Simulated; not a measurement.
# LuSi2Rh2, a composed functional: a self-consistent calculation at fixed positions

Program: an electronic-structure code (development build), plane waves with its own PAW datasets. The cell is a known structure type with other elements put in, at an estimated volume. It was generated, and needn't be a real material.

## Input

Lengths are in Å, energies in eV and positions fractional. Keys for the starting density, mixing and convergence are left out.

```yaml
crystal:
  lattice:
    - [0.0, 4.014219, 0.0]
    - [4.014219, 0.0, 0.0]
    - [2.00711, 2.00711, -4.99307]
  atoms:
    - { symbol: Lu, position: [0.0, 0.0, 0.0] }
    - { symbol: Si, position: [0.378, 0.378, 0.244] }
    - { symbol: Si, position: [0.622, 0.622, 0.756] }
    - { symbol: Rh, position: [0.75, 0.25, 0.5] }
    - { symbol: Rh, position: [0.25, 0.75, 0.5] }
kpoints:
  mp_grid: { grid: [3, 3, 2], shift: [0, 0, 0] }
magnetization:
  spin_polarized: false
scf:
  occupations: { method: fermi_dirac }
hamiltonian:
  pseudopotentials: { kind: paw }
  xc:
    exchange: pbe
    correlation: pbe
    exx: { coeff: 0.205, omega: 0.244 }
basis:
  ecutwfc: 420
```

## Result

The hybrid ran on the mesh above. Its free energy and density were then corrected to a 5×5×4 mesh, by adding the change that a PBE run showed between the two meshes.

- Free energy: -28819.5288 eV per cell, -5763.9058 eV per atom (its zero depends on the PAW datasets)
- Valence electrons: 67
- k-points at the start of the run: 8
- Spin: not polarised

Electrons near each atom are the smooth valence density's integral over a sphere (radii in Å: Lu 1.40, Si 1.40, Rh 1.40). The spheres may overlap, only waves up to 11 Å⁻¹ are summed, and the values aren't ionic charges.

| Atom | Electrons |
|---|---|
| Lu 1 | 22.78 |
| Si 2 | 3.93 |
| Si 3 | 3.93 |
| Rh 4 | 16.65 |
| Rh 5 | 16.65 |

Long-wave Fourier components of the smooth valence density, as its integral over the cell times exp(-iG·r), in electrons:

| h k l | d, Å | Re | Im |
|---|---|---|---|
| 0 0 1 | 4.993 | -7.06 | 0.00 |
| 0 1 1 | 3.725 | 16.6 | 0.00 |
| 1 0 1 | 3.725 | 16.6 | 0.00 |
| 0 1 0 | 3.725 | 16.6 | 0.00 |
| 1 0 0 | 3.725 | 16.6 | 0.00 |
| 1 1 1 | 2.838 | -2.11 | 0.00 |
| 1 -1 0 | 2.838 | -2.11 | 0.00 |
| 0 1 2 | 2.562 | 16.3 | 0.00 |
| 0 1 -1 | 2.562 | 16.3 | 0.00 |
| 1 0 2 | 2.562 | 16.3 | 0.00 |
| 1 0 -1 | 2.562 | 16.3 | 0.00 |
| 0 0 2 | 2.497 | 31.9 | 0.00 |
| 1 1 2 | 2.468 | 32.7 | 0.00 |
| 1 1 0 | 2.468 | 32.7 | 0.00 |

This state isn't known to be the ground state.
